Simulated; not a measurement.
# Mn2C3, PBE: a self-consistent calculation at fixed positions

Program: an electronic-structure code (development build), plane waves with its own PAW datasets. The cell is a known structure type with other elements put in, then strained and with its atoms displaced. It was generated, and needn't be a real material.

## Input

Lengths are in Å, energies in eV and positions fractional. Keys for the starting density, mixing and convergence are left out.

```yaml
crystal:
  lattice:
    - [2.419118, 2.251673, 0.052309]
    - [2.505686, -2.340654, 0.046344]
    - [-1.349596, 0.016466, -4.708427]
  atoms:
    - { symbol: Mn, position: [0.763631, 0.789582, 0.176467] }
    - { symbol: Mn, position: [0.177296, 0.20981, 0.786272] }
    - { symbol: C, position: [0.330496, 0.306474, 0.255804] }
    - { symbol: C, position: [0.73405, 0.726032, 0.753613] }
    - { symbol: C, position: [0.535812, 0.516472, 0.518392] }
kpoints:
  mp_grid: { grid: [6, 5, 4], shift: [0.5, 0.5, 0.0] }
magnetization:
  spin_polarized: false
scf:
  occupations: { method: fermi_dirac }
  lower_state_search: "off"
hamiltonian:
  pseudopotentials: { kind: paw }
  xc: pbe
basis:
  ecutwfc: 420
```

## Result

- Free energy: -8544.8685 eV per cell, -1708.9737 eV per atom (its zero depends on the PAW datasets)
- Energy extrapolated to zero smearing: -8544.7104 eV per cell
- Valence electrons: 42
- k-points at the start of the run: 60
- Spin: not polarised

Electrons near each atom are the smooth valence density's integral over a sphere (radii in Å: Mn 1.40, C 1.06). The spheres may overlap, only waves up to 11 Å⁻¹ are summed, and the values aren't ionic charges.

| Atom | Electrons |
|---|---|
| Mn 1 | 14.43 |
| Mn 2 | 14.35 |
| C 3 | 3.99 |
| C 4 | 4.31 |
| C 5 | 4.62 |

Long-wave Fourier components of the smooth valence density, as its integral over the cell times exp(-iG·r), in electrons:

| h k l | d, Å | Re | Im |
|---|---|---|---|
| 0 0 1 | 4.680 | 5.44 | 1.38 |
| 0 1 0 | 3.347 | 1.69 | 0.43 |
| 1 0 0 | 3.227 | 1.87 | 1.95 |
| 0 1 -1 | 3.036 | -10.3 | 1.70 |
| 1 0 -1 | 2.955 | -10.2 | -2.18 |
| 0 1 1 | 2.490 | 16.2 | 2.20 |
| 1 0 1 | 2.434 | 15.4 | 5.55 |
| 1 1 -1 | 2.405 | -16.9 | -0.10 |
| 1 1 0 | 2.352 | -16.0 | -2.52 |
| 0 0 2 | 2.340 | -14.6 | -3.27 |
| 1 -1 0 | 2.295 | 21.5 | 2.63 |
| 0 1 -2 | 2.137 | -13.4 | 2.75 |
| 1 0 -2 | 2.111 | -13.6 | 0.45 |
| 1 -1 -1 | 2.064 | 4.34 | 0.26 |

This state isn't known to be the ground state.
